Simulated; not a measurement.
# Fe2Ti2O6, PBE +U: a self-consistent calculation at fixed positions

Program: an electronic-structure code (development build), plane waves with its own PAW datasets. The cell matches entry 9010912 of the Crystallography Open Database, at 1.022 times its volume per atom.

## Input

Lengths are in Å, energies in eV and positions fractional. Keys for the starting density, mixing and convergence are left out.

```yaml
crystal:
  lattice:
    - [2.56228762, 1.47933951, 4.73067154]
    - [-2.56228762, 1.47933951, 4.73067154]
    - [0.0, -2.95867901, 4.73067154]
  atoms:
    - { symbol: Fe, position: [0.35543, 0.35543, 0.35543] }
    - { symbol: Fe, position: [0.64457, 0.64457, 0.64457] }
    - { symbol: Ti, position: [0.14643, 0.14643, 0.14643] }
    - { symbol: Ti, position: [0.85357, 0.85357, 0.85357] }
    - { symbol: O, position: [0.56215, 0.95132, 0.22147] }
    - { symbol: O, position: [0.22147, 0.56215, 0.95132] }
    - { symbol: O, position: [0.95132, 0.22147, 0.56215] }
    - { symbol: O, position: [0.43785, 0.04868, 0.77853] }
    - { symbol: O, position: [0.77853, 0.43785, 0.04868] }
    - { symbol: O, position: [0.04868, 0.77853, 0.43785] }
kpoints:
  mp_grid: { grid: [4, 4, 4], shift: [0.5, 0.5, 0.5] }
magnetization:
  spin_polarized: true
scf:
  occupations: { method: fermi_dirac }
hamiltonian:
  pseudopotentials: { kind: paw }
  xc: pbe
  hubbard:
    projectors: all-electron-ortho-atomic
    sites:
      - { species: Fe, l: d, u_eff: 5.34 }
      - { species: Ti, l: d, u_eff: 3.83 }
basis:
  ecutwfc: 420
```

## Result

- Free energy: -17363.0813 eV per cell, -1736.3081 eV per atom (its zero depends on the PAW datasets)
- Energy extrapolated to zero smearing: -17363.0813 eV per cell
- Valence electrons: 92
- k-points at the start of the run: 32 (the crystal's symmetry wasn't imposed)
- Spin: collinear
- Total spin moment of the cell: about 0.0 μB

Electrons near each atom are the smooth valence density's integral over a sphere (radii in Å: Fe 1.40, Ti 1.40, O 0.95). The spheres may overlap, only waves up to 11 Å⁻¹ are summed, and the values aren't ionic charges. The spin moments are the program's own, from other spheres that don't overlap.

| Atom | Electrons | Spin moment, μB |
|---|---|---|
| Fe 1 | 15.32 | 3.44 |
| Fe 2 | 15.32 | -3.44 |
| Ti 3 | 11.85 | -0.01 |
| Ti 4 | 11.85 | 0.01 |
| O 5 | 5.77 | 0.00 |
| O 6 | 5.77 | 0.00 |
| O 7 | 5.77 | 0.00 |
| O 8 | 5.77 | 0.00 |
| O 9 | 5.77 | 0.00 |
| O 10 | 5.77 | 0.00 |

Long-wave Fourier components of the smooth valence density, as its integral over the cell times exp(-iG·r), in electrons:

| h k l | d, Å | Re | Im |
|---|---|---|---|
| 1 1 1 | 4.731 | 4.48 | 0.00 |
| 0 0 1 | 4.236 | -3.22 | 0.00 |
| 0 1 0 | 4.236 | -3.24 | 0.00 |
| 1 0 0 | 4.236 | -3.21 | 0.00 |
| 1 1 0 | 3.763 | -13.8 | 0.00 |
| 0 1 1 | 3.763 | -13.7 | 0.00 |
| 1 0 1 | 3.763 | -13.7 | 0.00 |
| 1 1 2 | 2.771 | -28.0 | 0.00 |
| 1 2 1 | 2.771 | -28.2 | 0.00 |
| 2 1 1 | 2.771 | -28.1 | 0.00 |
| 0 1 -1 | 2.562 | 21.5 | 0.00 |
| 1 0 -1 | 2.562 | 21.4 | 0.00 |
| 1 -1 0 | 2.562 | 21.4 | 0.00 |
| 2 2 1 | 2.391 | 0.94 | 0.00 |

This state isn't known to be the ground state.
